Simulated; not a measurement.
# SrSe2Cu2, a composed functional: a self-consistent calculation at fixed positions

Program: an electronic-structure code (development build), plane waves with its own PAW datasets. The cell is a known structure type with other elements put in, then strained and with its atoms displaced. It was generated, and needn't be a real material.

## Input

Lengths are in Å, energies in eV and positions fractional. Keys for the starting density, mixing and convergence are left out.

```yaml
crystal:
  lattice:
    - [0.011986, 3.834328, 0.022584]
    - [3.855314, 0.011986, 0.008426]
    - [1.919899, 1.886302, -6.25096]
  atoms:
    - { symbol: Sr, position: [0.038443, 0.025856, 0.010396] }
    - { symbol: Se, position: [0.395586, 0.363272, 0.286801] }
    - { symbol: Se, position: [0.623715, 0.587921, 0.737108] }
    - { symbol: Cu, position: [0.724022, 0.241596, 0.495365], spin: 1.0 }
    - { symbol: Cu, position: [0.253645, 0.672124, 0.49913], spin: 1.0 }
kpoints:
  mp_grid: { grid: [3, 3, 2], shift: [0, 0, 0] }
magnetization:
  spin_polarized: true
scf:
  occupations: { method: cold, width: 0.0374 }
hamiltonian:
  pseudopotentials: { kind: paw }
  xc:
    exchange: pbe
    correlation: pbe
    exx: { coeff: 0.364, omega: 0.282 }
basis:
  ecutwfc: 420
```

## Result

The hybrid ran on the mesh above. Its free energy and density were then corrected to a 5×5×3 mesh, by adding the change that a PBE run showed between the two meshes.

- Free energy: -27741.8507 eV per cell, -5548.3701 eV per atom (its zero depends on the PAW datasets)
- Valence electrons: 80
- k-points at the start of the run: 10
- Spin: collinear, with every site's spin moment under 0.01 μB

Electrons near each atom are the smooth valence density's integral over a sphere (radii in Å: Sr 1.40, Se 1.40, Cu 1.40). The spheres may overlap, only waves up to 11 Å⁻¹ are summed, and the values aren't ionic charges.

| Atom | Electrons |
|---|---|
| Sr 1 | 8.03 |
| Se 2 | 15.71 |
| Se 3 | 15.33 |
| Cu 4 | 19.09 |
| Cu 5 | 19.11 |

Long-wave Fourier components of the smooth valence density, as its integral over the cell times exp(-iG·r), in electrons:

| h k l | d, Å | Re | Im |
|---|---|---|---|
| 0 0 1 | 6.266 | -32.0 | -0.79 |
| 0 1 0 | 3.689 | -19.6 | -5.66 |
| 0 1 1 | 3.680 | -1.06 | -0.47 |
| 1 0 0 | 3.678 | -16.0 | -0.45 |
| 1 0 1 | 3.654 | -4.27 | 0.33 |
| 0 0 2 | 3.133 | 13.4 | 3.66 |
| 1 0 -1 | 2.841 | 22.7 | -0.40 |
| 0 1 -1 | 2.839 | 26.1 | 4.83 |
| 0 1 2 | 2.827 | 18.2 | -2.87 |
| 1 0 2 | 2.808 | 19.4 | -5.91 |
| 1 1 1 | 2.727 | -2.90 | -11.3 |
| 1 -1 0 | 2.710 | -2.09 | 0.65 |
| 1 1 0 | 2.511 | 31.3 | 7.77 |
| 1 -1 -1 | 2.492 | 25.4 | -5.14 |

This state isn't known to be the ground state.
